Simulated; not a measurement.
# CrKP2S7, PBE: a self-consistent calculation at fixed positions

Program: an electronic-structure code (development build), plane waves with its own PAW datasets. The cell is a slab in vacuum. It was generated, and needn't be a real material.

## Input

Lengths are in Å, energies in eV and positions fractional. Keys for the starting density, mixing and convergence are left out.

```yaml
crystal:
  lattice:
    - [6.281107, 0.0, 0.0]
    - [0.408264, 6.266767, 0.0]
    - [0.0, 0.0, 16.500997]
  atoms:
    - { symbol: Cr, position: [0.134539, 0.39846, 0.349317] }
    - { symbol: K, position: [0.552177, 0.04365, 0.117971] }
    - { symbol: P, position: [0.02807, 0.958358, 0.2928] }
    - { symbol: P, position: [0.127657, 0.624233, 0.135471] }
    - { symbol: S, position: [0.897562, 0.728501, 0.342912] }
    - { symbol: S, position: [0.321522, 0.472465, 0.225895] }
    - { symbol: S, position: [0.855476, 0.484756, 0.102892] }
    - { symbol: S, position: [0.310007, 0.040188, 0.347865] }
    - { symbol: S, position: [0.836493, 0.228924, 0.29435] }
    - { symbol: S, position: [0.292582, 0.627961, 0.034517] }
    - { symbol: S, position: [0.069329, 0.924995, 0.167117] }
kpoints:
  mp_grid: { grid: [3, 3, 1], shift: [0.0, 0.0, 0.0] }
magnetization:
  spin_polarized: false
scf:
  occupations: { method: fermi_dirac }
  lower_state_search: "off"
hamiltonian:
  pseudopotentials: { kind: paw }
  xc: pbe
basis:
  ecutwfc: 420
```

## Result

- Free energy: -12742.8213 eV per cell, -1158.4383 eV per atom (its zero depends on the PAW datasets)
- Energy extrapolated to zero smearing: -12742.6213 eV per cell
- Valence electrons: 75
- k-points at the start of the run: 5
- Spin: not polarised

Electrons near each atom are the smooth valence density's integral over a sphere (radii in Å: Cr 1.40, K 1.40, P 1.39, S 1.32). The spheres may overlap, only waves up to 11 Å⁻¹ are summed, and the values aren't ionic charges.

| Atom | Electrons |
|---|---|
| Cr 1 | 13.10 |
| K 2 | 7.79 |
| P 3 | 5.80 |
| P 4 | 5.78 |
| S 5 | 5.60 |
| S 6 | 5.35 |
| S 7 | 5.34 |
| S 8 | 5.37 |
| S 9 | 5.44 |
| S 10 | 5.43 |
| S 11 | 5.69 |

Long-wave Fourier components of the smooth valence density, as its integral over the cell times exp(-iG·r), in electrons:

| h k l | d, Å | Re | Im |
|---|---|---|---|
| 0 0 1 | 16.501 | 6.36 | -56.2 |
| 0 0 2 | 8.251 | -17.6 | 1.45 |
| 1 0 0 | 6.268 | 16.5 | -15.1 |
| 0 1 0 | 6.267 | -6.01 | -2.39 |
| 1 0 1 | 5.859 | -18.3 | -12.6 |
| 1 0 -1 | 5.859 | 2.63 | 16.9 |
| 0 1 1 | 5.859 | -4.79 | 10.2 |
| 0 1 -1 | 5.859 | 4.13 | 5.08 |
| 0 0 3 | 5.500 | 14.8 | -10.7 |
| 1 0 2 | 4.991 | -2.65 | 14.0 |
| 1 0 -2 | 4.991 | -16.1 | -8.55 |
| 0 1 2 | 4.990 | 6.07 | 2.07 |
| 0 1 -2 | 4.990 | -10.7 | 10.1 |
| 1 1 0 | 4.583 | -8.49 | 9.73 |

This state isn't known to be the ground state.
